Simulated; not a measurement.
# Sb4Te3, a composed functional: a self-consistent calculation at fixed positions

Program: an electronic-structure code (development build), plane waves with its own PAW datasets. The cell is a known structure type with other elements put in, then strained and with its atoms displaced. It was generated, and needn't be a real material.

## Input

Lengths are in Å, energies in eV and positions fractional. Keys for the starting density, mixing and convergence are left out.

```yaml
crystal:
  lattice:
    - [4.346158, -0.005668, 0.036331]
    - [-2.177988, 3.694182, -0.003124]
    - [-2.060746, 1.287766, 13.301742]
  atoms:
    - { symbol: Sb, position: [0.691749, 0.25489, 0.163983] }
    - { symbol: Sb, position: [0.305886, 0.755151, 0.856784] }
    - { symbol: Sb, position: [0.079655, 0.797062, 0.443247] }
    - { symbol: Sb, position: [0.87188, 0.207504, 0.558509] }
    - { symbol: Te, position: [0.949677, 0.950237, 0.999865] }
    - { symbol: Te, position: [0.388459, 0.542373, 0.273208] }
    - { symbol: Te, position: [0.580787, 0.428518, 0.727033] }
kpoints:
  mp_grid: { grid: [5, 5, 2], shift: [0.0, 0.0, 0.0] }
magnetization:
  spin_polarized: false
scf:
  occupations: { method: fermi_dirac, width: 0.0559 }
  lower_state_search: "off"
hamiltonian:
  pseudopotentials: { kind: paw }
  xc: { exchange: { pbe: 0.73, rpbe: 0.27 }, correlation: pbe }
basis:
  ecutwfc: 420
```

## Result

- Free energy: -46893.9168 eV per cell, -6699.1310 eV per atom (its zero depends on the PAW datasets)
- Energy extrapolated to zero smearing: -46893.9112 eV per cell
- Valence electrons: 108
- k-points at the start of the run: 26
- Spin: not polarised

Electrons near each atom are the smooth valence density's integral over a sphere (radii in Å: Sb 1.40, Te 1.40). The spheres may overlap, only waves up to 11 Å⁻¹ are summed, and the values aren't ionic charges.

| Atom | Electrons |
|---|---|
| Sb 1 | 13.00 |
| Sb 2 | 12.94 |
| Sb 3 | 13.14 |
| Sb 4 | 13.10 |
| Te 5 | 14.06 |
| Te 6 | 14.10 |
| Te 7 | 14.06 |

Long-wave Fourier components of the smooth valence density, as the integral over the cell of the density times exp(-iG·r), in electrons:

| h k l | d, Å | Re | Im |
|---|---|---|---|
| 0 0 1 | 13.313 | 0.35 | -0.89 |
| 0 0 2 | 6.657 | -2.23 | 1.05 |
| 0 0 3 | 4.438 | -9.66 | 4.35 |
| 1 0 0 | 3.731 | 1.45 | 4.12 |
| 1 -1 -1 | 3.729 | -0.04 | 1.75 |
| 1 -1 0 | 3.692 | -3.03 | -1.90 |
| 0 1 0 | 3.673 | -4.24 | 1.40 |
| 1 0 -1 | 3.664 | -5.19 | 1.71 |
| 0 1 1 | 3.635 | 5.72 | 5.79 |
| 1 0 1 | 3.525 | -6.88 | -1.00 |
| 1 -1 -2 | 3.498 | -0.64 | -0.98 |
| 0 1 -1 | 3.453 | 9.80 | 3.44 |
| 1 -1 1 | 3.408 | 9.74 | 0.58 |
| 1 0 -2 | 3.363 | 11.9 | 3.03 |

This state isn't known to be the ground state.
